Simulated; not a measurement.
# Ba4Sn4Ag8Se15, r2SCAN: a self-consistent calculation at fixed positions

Program: an electronic-structure code (development build), plane waves with its own PAW datasets. The cell is a crystal's, with a point defect. It was generated, and needn't be a real material.

## Input

Lengths are in Å, energies in eV and positions fractional. Keys for the starting density, mixing and convergence are left out.

```yaml
crystal:
  lattice:
    - [-3.368589, 11.0781, 4.209087]
    - [10.3947, -3.559031, 4.094971]
    - [3.534228, 3.716188, -4.131109]
  atoms:
    - { symbol: Ba, position: [0.000765, 0.9961, 0.011439] }
    - { symbol: Ba, position: [0.999922, 0.502351, 0.509172] }
    - { symbol: Ba, position: [0.506212, 0.999938, 0.489735] }
    - { symbol: Ba, position: [0.503252, 0.501804, 0.007624] }
    - { symbol: Sn, position: [0.252233, 0.254837, 0.497745] }
    - { symbol: Sn, position: [0.25062, 0.755415, 0.999287] }
    - { symbol: Sn, position: [0.75179, 0.24549, 0.007434] }
    - { symbol: Sn, position: [0.752643, 0.750264, 0.495202] }
    - { symbol: Ag, position: [0.35454, 0.095781, 0.051201] }
    - { symbol: Ag, position: [0.349579, 0.601694, 0.546626] }
    - { symbol: Ag, position: [0.842694, 0.094946, 0.566395] }
    - { symbol: Ag, position: [0.85464, 0.598865, 0.05669] }
    - { symbol: Ag, position: [0.150673, 0.399807, 0.937674] }
    - { symbol: Ag, position: [0.155497, 0.907442, 0.434148] }
    - { symbol: Ag, position: [0.646362, 0.396602, 0.427285] }
    - { symbol: Ag, position: [0.646144, 0.9021, 0.943836] }
    - { symbol: Se, position: [0.264958, 0.76135, 0.356578] }
    - { symbol: Se, position: [0.763188, 0.266525, 0.388457] }
    - { symbol: Se, position: [0.756179, 0.764898, 0.876813] }
    - { symbol: Se, position: [0.069061, 0.058516, 0.458099] }
    - { symbol: Se, position: [0.060289, 0.565171, 0.966705] }
    - { symbol: Se, position: [0.565716, 0.069599, 0.945606] }
    - { symbol: Se, position: [0.564448, 0.558143, 0.469843] }
    - { symbol: Se, position: [0.237931, 0.435296, 0.323368] }
    - { symbol: Se, position: [0.240236, 0.93362, 0.841345] }
    - { symbol: Se, position: [0.744275, 0.441087, 0.808076] }
    - { symbol: Se, position: [0.736903, 0.943039, 0.319135] }
    - { symbol: Se, position: [0.434515, 0.229922, 0.313367] }
    - { symbol: Se, position: [0.432802, 0.731945, 0.823829] }
    - { symbol: Se, position: [0.934259, 0.233709, 0.821059] }
    - { symbol: Se, position: [0.939279, 0.732953, 0.311395] }
kpoints:
  mp_grid: { grid: [2, 2, 3], shift: [0.5, 0.0, 0.5] }
magnetization:
  spin_polarized: false
scf:
  occupations: { method: fermi_dirac }
  lower_state_search: "off"
hamiltonian:
  pseudopotentials: { kind: paw }
  xc: r2scan
basis:
  ecutwfc: 500
```

## Result

- Free energy: -191040.1196 eV per cell, -6162.5845 eV per atom (its zero depends on the PAW datasets)
- Energy extrapolated to zero smearing: -191040.1130 eV per cell
- Valence electrons: 488
- k-points at the start of the run: 6
- Spin: not polarised

Electrons near each atom are the smooth valence density's integral over a sphere (radii in Å: Ba 1.40, Sn 1.40, Ag 1.40, Se 1.40). The spheres may overlap, only waves up to 11 Å⁻¹ are summed, and the values aren't ionic charges.

| Atom | Electrons |
|---|---|
| Ba 1 | 7.32 |
| Ba 2 | 7.33 |
| Ba 3 | 7.32 |
| Ba 4 | 7.31 |
| Sn 5 | 12.35 |
| Sn 6 | 12.52 |
| Sn 7 | 12.33 |
| Sn 8 | 12.30 |
| Ag 9 | 18.08 |
| Ag 10 | 18.03 |
| Ag 11 | 18.05 |
| Ag 12 | 18.07 |
| Ag 13 | 17.90 |
| Ag 14 | 18.09 |
| Ag 15 | 18.10 |
| Ag 16 | 18.08 |
| Se 17 | 15.21 |
| Se 18 | 15.14 |
| Se 19 | 15.13 |
| Se 20 | 15.19 |
| Se 21 | 15.12 |
| Se 22 | 15.15 |
| Se 23 | 15.13 |
| Se 24 | 15.19 |
| Se 25 | 15.26 |
| Se 26 | 15.09 |
| Se 27 | 15.13 |
| Se 28 | 15.19 |
| Se 29 | 15.16 |
| Se 30 | 15.18 |
| Se 31 | 15.18 |

Long-wave Fourier components of the smooth valence density, as its integral over the cell times exp(-iG·r), in electrons:

| h k l | d, Å | Re | Im |
|---|---|---|---|
| 1 0 0 | 11.091 | -0.77 | 15.0 |
| 0 1 0 | 10.632 | 2.82 | 15.1 |
| 1 -1 0 | 10.027 | -20.0 | -1.45 |
| 1 1 0 | 6.454 | 13.8 | -0.96 |
| 0 0 1 | 6.433 | -7.05 | -13.9 |
| 1 0 1 | 6.111 | -12.1 | 7.84 |
| 2 -1 0 | 6.052 | -1.04 | 10.3 |
| 0 1 1 | 5.934 | -2.83 | 14.7 |
| 1 -2 0 | 5.827 | -0.15 | -13.3 |
| 2 0 0 | 5.546 | -79.6 | -1.07 |
| 1 -1 1 | 5.488 | -111 | -17.4 |
| 1 -1 -1 | 5.344 | -9.47 | 13.8 |
| 0 2 0 | 5.316 | 8.49 | -4.55 |
| 0 1 -1 | 5.155 | 11.2 | 13.3 |

This state isn't known to be the ground state.
